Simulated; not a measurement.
# Na2P4In2K4, a composed functional: a self-consistent calculation at fixed positions

Program: an electronic-structure code (development build), plane waves with its own PAW datasets. The cell is a known structure type with other elements put in, at an estimated volume. It was generated, and needn't be a real material.

## Input

Lengths are in Å, energies in eV and positions fractional. Keys for the starting density, mixing and convergence are left out.

```yaml
crystal:
  lattice:
    - [0.0, 0.0, 6.653132]
    - [6.641361, 0.0, 0.0]
    - [3.320681, 7.497758, -3.326566]
  atoms:
    - { symbol: Na, position: [0.25, 0.0, 0.0] }
    - { symbol: Na, position: [0.75, 0.0, 0.0] }
    - { symbol: P, position: [0.60102, 0.61508, 0.20204] }
    - { symbol: P, position: [0.39898, 0.38492, 0.79796] }
    - { symbol: P, position: [0.89898, 0.81712, 0.79796] }
    - { symbol: P, position: [0.10102, 0.18288, 0.20204] }
    - { symbol: In, position: [0.75, 0.5, 0.0] }
    - { symbol: In, position: [0.25, 0.5, 0.0] }
    - { symbol: K, position: [0.8239, 0.41513, 0.6478] }
    - { symbol: K, position: [0.1761, 0.58487, 0.3522] }
    - { symbol: K, position: [0.6761, 0.06293, 0.3522] }
    - { symbol: K, position: [0.3239, 0.93707, 0.6478] }
kpoints:
  mp_grid: { grid: [3, 3, 3], shift: [0.0, 0.0, 0.0] }
magnetization:
  spin_polarized: false
scf:
  occupations: { method: fermi_dirac }
  lower_state_search: "off"
hamiltonian:
  pseudopotentials: { kind: paw }
  xc: { exchange: r2scan, correlation: pbesol }
basis:
  ecutwfc: 500
```

## Result

- Free energy: -23460.1624 eV per cell, -1955.0135 eV per atom (its zero depends on the PAW datasets)
- Energy extrapolated to zero smearing: -23460.1624 eV per cell
- Valence electrons: 100
- k-points at the start of the run: 8
- Spin: not polarised

Electrons near each atom are the smooth valence density's integral over a sphere (radii in Å: Na 1.40, P 1.39, In 1.40, K 1.40). The spheres may overlap, only waves up to 11 Å⁻¹ are summed, and the values aren't ionic charges.

| Atom | Electrons |
|---|---|
| Na 1 | 8.33 |
| Na 2 | 8.33 |
| P 3 | 4.43 |
| P 4 | 4.43 |
| P 5 | 4.43 |
| P 6 | 4.43 |
| In 7 | 11.44 |
| In 8 | 11.44 |
| K 9 | 7.84 |
| K 10 | 7.84 |
| K 11 | 7.84 |
| K 12 | 7.84 |

Long-wave Fourier components of the smooth valence density, as its integral over the cell times exp(-iG·r), in electrons:

| h k l | d, Å | Re | Im |
|---|---|---|---|
| 0 0 1 | 7.498 | 26.5 | 0.00 |
| 0 1 1 | 6.072 | -7.80 | 0.00 |
| 0 1 0 | 6.072 | -7.80 | 0.00 |
| 0 1 2 | 3.994 | -4.31 | 0.00 |
| 0 1 -1 | 3.994 | -4.31 | 0.00 |
| 1 1 1 | 3.982 | 8.49 | 0.00 |
| 1 1 -1 | 3.982 | -8.49 | 0.00 |
| 1 -1 0 | 3.982 | -8.49 | 0.00 |
| 1 -1 -2 | 3.982 | 8.49 | 0.00 |
| 0 0 2 | 3.749 | 16.2 | 0.00 |
| 2 0 -1 | 3.327 | 1.07 | 0.00 |
| 0 2 1 | 3.321 | 0.32 | 0.00 |
| 2 0 0 | 3.041 | -38.8 | 0.00 |
| 2 0 -2 | 3.041 | -38.8 | 0.00 |

This state isn't known to be the ground state.
